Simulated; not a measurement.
# KF6RhSe2, PBE: a self-consistent calculation at fixed positions

Program: an electronic-structure code (development build), plane waves with its own PAW datasets. The cell is a known structure type with other elements put in, at an estimated volume. It was generated, and needn't be a real material.

## Input

Lengths are in Å, energies in eV and positions fractional. Keys for the starting density, mixing and convergence are left out.

```yaml
crystal:
  lattice:
    - [0.0, 4.137756, 4.137756]
    - [4.137756, 0.0, 4.137756]
    - [4.137756, 4.137756, 0.0]
  atoms:
    - { symbol: K, position: [0.5, 0.5, 0.5] }
    - { symbol: F, position: [0.776, 0.224, 0.224] }
    - { symbol: F, position: [0.224, 0.776, 0.224] }
    - { symbol: F, position: [0.224, 0.776, 0.776] }
    - { symbol: F, position: [0.776, 0.224, 0.776] }
    - { symbol: F, position: [0.224, 0.224, 0.776] }
    - { symbol: F, position: [0.776, 0.776, 0.224] }
    - { symbol: Rh, position: [0.0, 0.0, 0.0] }
    - { symbol: Se, position: [0.25, 0.25, 0.25] }
    - { symbol: Se, position: [0.75, 0.75, 0.75] }
kpoints:
  mp_grid: { grid: [4, 4, 4], shift: [0.0, 0.0, 0.0] }
magnetization:
  spin_polarized: false
scf:
  occupations: { method: fermi_dirac, width: 0.0556 }
  lower_state_search: "off"
hamiltonian:
  pseudopotentials: { kind: paw }
  xc: pbe
basis:
  ecutwfc: 420
```

## Result

- Free energy: -23720.8271 eV per cell, -2372.0827 eV per atom (its zero depends on the PAW datasets)
- Energy extrapolated to zero smearing: -23720.7508 eV per cell
- Valence electrons: 100
- k-points at the start of the run: 8
- Spin: not polarised

Electrons near each atom are the smooth valence density's integral over a sphere (radii in Å: K 1.40, F 0.96, Rh 1.40, Se 1.40). The spheres may overlap, only waves up to 11 Å⁻¹ are summed, and the values aren't ionic charges.

| Atom | Electrons |
|---|---|
| K 1 | 8.15 |
| F 2 | 6.72 |
| F 3 | 6.72 |
| F 4 | 6.72 |
| F 5 | 6.72 |
| F 6 | 6.72 |
| F 7 | 6.72 |
| Rh 8 | 17.78 |
| Se 9 | 14.41 |
| Se 10 | 14.41 |

Long-wave Fourier components of the smooth valence density, as its integral over the cell times exp(-iG·r), in electrons:

| h k l | d, Å | Re | Im |
|---|---|---|---|
| 0 0 1 | 4.778 | 12.9 | 0.00 |
| 0 1 0 | 4.778 | 12.9 | 0.00 |
| 1 0 0 | 4.778 | 12.9 | 0.00 |
| 1 1 1 | 4.778 | 12.9 | 0.00 |
| 0 1 1 | 4.138 | 6.79 | 0.00 |
| 1 0 1 | 4.138 | 6.79 | 0.00 |
| 1 1 0 | 4.138 | 6.79 | 0.00 |
| 0 1 -1 | 2.926 | 26.8 | 0.00 |
| 1 0 -1 | 2.926 | 26.8 | 0.00 |
| 1 1 2 | 2.926 | 26.8 | 0.00 |
| 1 2 1 | 2.926 | 26.8 | 0.00 |
| 1 -1 0 | 2.926 | 26.8 | 0.00 |
| 2 1 1 | 2.926 | 26.8 | 0.00 |
| 0 1 2 | 2.495 | 3.26 | 0.00 |

This state isn't known to be the ground state.
